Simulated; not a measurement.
# Co9Ta3, a composed functional: a self-consistent calculation at fixed positions

Program: an electronic-structure code (development build), plane waves with its own PAW datasets. The cell is disordered. It was generated, and needn't be a real material.

## Input

Lengths are in Å, energies in eV and positions fractional. Keys for the starting density, mixing and convergence are left out.

```yaml
crystal:
  lattice:
    - [6.21741, -0.169725, -0.024403]
    - [0.197868, 4.977027, -0.707848]
    - [0.997634, 0.2222, 4.828831]
  atoms:
    - { symbol: Co, position: [0.012, 0.828342, 0.510717] }
    - { symbol: Co, position: [0.61177, 0.922894, 0.871761] }
    - { symbol: Co, position: [0.998453, 0.267131, 0.330071] }
    - { symbol: Co, position: [0.8787, 0.195492, 0.767041] }
    - { symbol: Co, position: [0.32401, 0.155211, 0.099721] }
    - { symbol: Co, position: [0.330808, 0.983461, 0.674162] }
    - { symbol: Co, position: [0.144974, 0.474418, 0.66312] }
    - { symbol: Co, position: [0.412671, 0.691837, 0.305994] }
    - { symbol: Co, position: [0.729004, 0.525795, 0.064931] }
    - { symbol: Ta, position: [0.684752, 0.542515, 0.5718] }
    - { symbol: Ta, position: [0.63989, 0.08208, 0.320339] }
    - { symbol: Ta, position: [0.020888, 0.851254, 0.015361] }
kpoints:
  mp_grid: { grid: [3, 4, 4], shift: [0.5, 0.5, 0.0] }
magnetization:
  spin_polarized: false
scf:
  occupations: { method: fermi_dirac, width: 0.0666 }
  lower_state_search: "off"
hamiltonian:
  pseudopotentials: { kind: paw }
  xc: { exchange: rpw86, correlation: lyp }
basis:
  ecutwfc: 420
```

## Result

- Free energy: -76344.6423 eV per cell, -6362.0535 eV per atom (its zero depends on the PAW datasets)
- Energy extrapolated to zero smearing: -76344.4966 eV per cell
- Valence electrons: 192
- k-points at the start of the run: 24
- Spin: not polarised

Electrons near each atom are the smooth valence density's integral over a sphere (radii in Å: Co 1.39, Ta 1.40). The spheres may overlap, only waves up to 11 Å⁻¹ are summed, and the values aren't ionic charges.

| Atom | Electrons |
|---|---|
| Co 1 | 17.46 |
| Co 2 | 17.73 |
| Co 3 | 17.54 |
| Co 4 | 17.74 |
| Co 5 | 17.22 |
| Co 6 | 17.40 |
| Co 7 | 17.07 |
| Co 8 | 17.18 |
| Co 9 | 17.44 |
| Ta 10 | 11.72 |
| Ta 11 | 11.75 |
| Ta 12 | 11.66 |

Long-wave Fourier components of the smooth valence density, as its integral over the cell times exp(-iG·r), in electrons:

| h k l | d, Å | Re | Im |
|---|---|---|---|
| 1 0 0 | 6.095 | 9.71 | 4.04 |
| 0 1 0 | 5.010 | 17.3 | 0.01 |
| 0 0 1 | 4.820 | -7.37 | 5.39 |
| 1 0 1 | 4.210 | -19.4 | 25.1 |
| 1 1 0 | 3.929 | -8.51 | -27.4 |
| 1 -1 0 | 3.814 | -11.9 | 5.05 |
| 0 1 -1 | 3.640 | 9.70 | -18.4 |
| 1 0 -1 | 3.461 | -15.6 | 4.00 |
| 0 1 1 | 3.328 | 6.14 | 3.62 |
| 1 -1 1 | 3.318 | 5.96 | -28.0 |
| 1 1 1 | 3.136 | -25.7 | -14.4 |
| 2 0 0 | 3.048 | 4.72 | 2.10 |
| 1 1 -1 | 2.962 | -6.93 | 4.40 |
| 2 0 1 | 2.844 | -11.8 | -11.6 |

This state isn't known to be the ground state.
